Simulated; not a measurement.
# CeSi2Be2C, a composed functional: a self-consistent calculation at fixed positions

Program: an electronic-structure code (development build), plane waves with its own PAW datasets. The cell is a known structure type with other elements put in, then strained and with its atoms displaced. It was generated, and needn't be a real material.

## Input

Lengths are in Å, energies in eV and positions fractional. Keys for the starting density, mixing and convergence are left out.

```yaml
crystal:
  lattice:
    - [4.009345, -0.019291, -0.018144]
    - [-0.019291, 3.913652, -0.04213]
    - [-0.023899, -0.055491, 5.299655]
  atoms:
    - { symbol: Ce, position: [0.968673, 0.000294, 0.004562] }
    - { symbol: Si, position: [0.479161, 0.530435, 0.246544] }
    - { symbol: Si, position: [0.479048, 0.512373, 0.788066] }
    - { symbol: Be, position: [0.015076, 0.475691, 0.486366] }
    - { symbol: Be, position: [0.477966, 0.995943, 0.504862] }
    - { symbol: C, position: [0.025926, 0.992097, 0.497875] }
kpoints:
  mp_grid: { grid: [3, 3, 2], shift: [0, 0, 0] }
magnetization:
  spin_polarized: false
scf:
  occupations: { method: fermi_dirac }
hamiltonian:
  pseudopotentials: { kind: paw }
  xc: { preset: r2scan0, exx: 0.365 }
basis:
  ecutwfc: 500
```

## Result

The hybrid ran on the mesh above. Its free energy and density were then corrected to a 5×5×4 mesh, by adding the change that an r2SCAN run showed between the two meshes.

- Free energy: -8301.7707 eV per cell, -1383.6285 eV per atom (its zero depends on the PAW datasets)
- Valence electrons: 28
- k-points at the start of the run: 10
- Spin: not polarised

Electrons near each atom are the smooth valence density's integral over a sphere (radii in Å: Ce 1.40, Si 1.40, Be 1.31, C 1.06). The spheres may overlap, only waves up to 11 Å⁻¹ are summed, and the values aren't ionic charges.

| Atom | Electrons |
|---|---|
| Ce 1 | 9.25 |
| Si 2 | 3.52 |
| Si 3 | 3.43 |
| Be 4 | 2.20 |
| Be 5 | 2.25 |
| C 6 | 3.69 |

Long-wave Fourier components of the smooth valence density, as its integral over the cell times exp(-iG·r), in electrons:

| h k l | d, Å | Re | Im |
|---|---|---|---|
| 0 0 1 | 5.299 | 3.09 | -0.44 |
| 1 0 0 | 4.009 | 5.64 | 0.09 |
| 0 1 0 | 3.913 | 5.81 | 0.54 |
| 1 0 -1 | 3.211 | 1.88 | 1.77 |
| 1 0 1 | 3.183 | 1.84 | 1.31 |
| 0 1 -1 | 3.180 | 1.76 | 0.05 |
| 0 1 1 | 3.116 | 1.94 | -0.06 |
| 1 -1 0 | 2.814 | 6.77 | 0.83 |
| 1 1 0 | 2.787 | 6.68 | 0.34 |
| 0 0 2 | 2.649 | 4.75 | 0.23 |
| 1 -1 1 | 2.494 | 1.81 | 0.85 |
| 1 1 -1 | 2.488 | 1.70 | 0.98 |
| 1 -1 -1 | 2.476 | 1.52 | 1.05 |
| 1 1 1 | 2.445 | 1.45 | 0.71 |

This state isn't known to be the ground state.
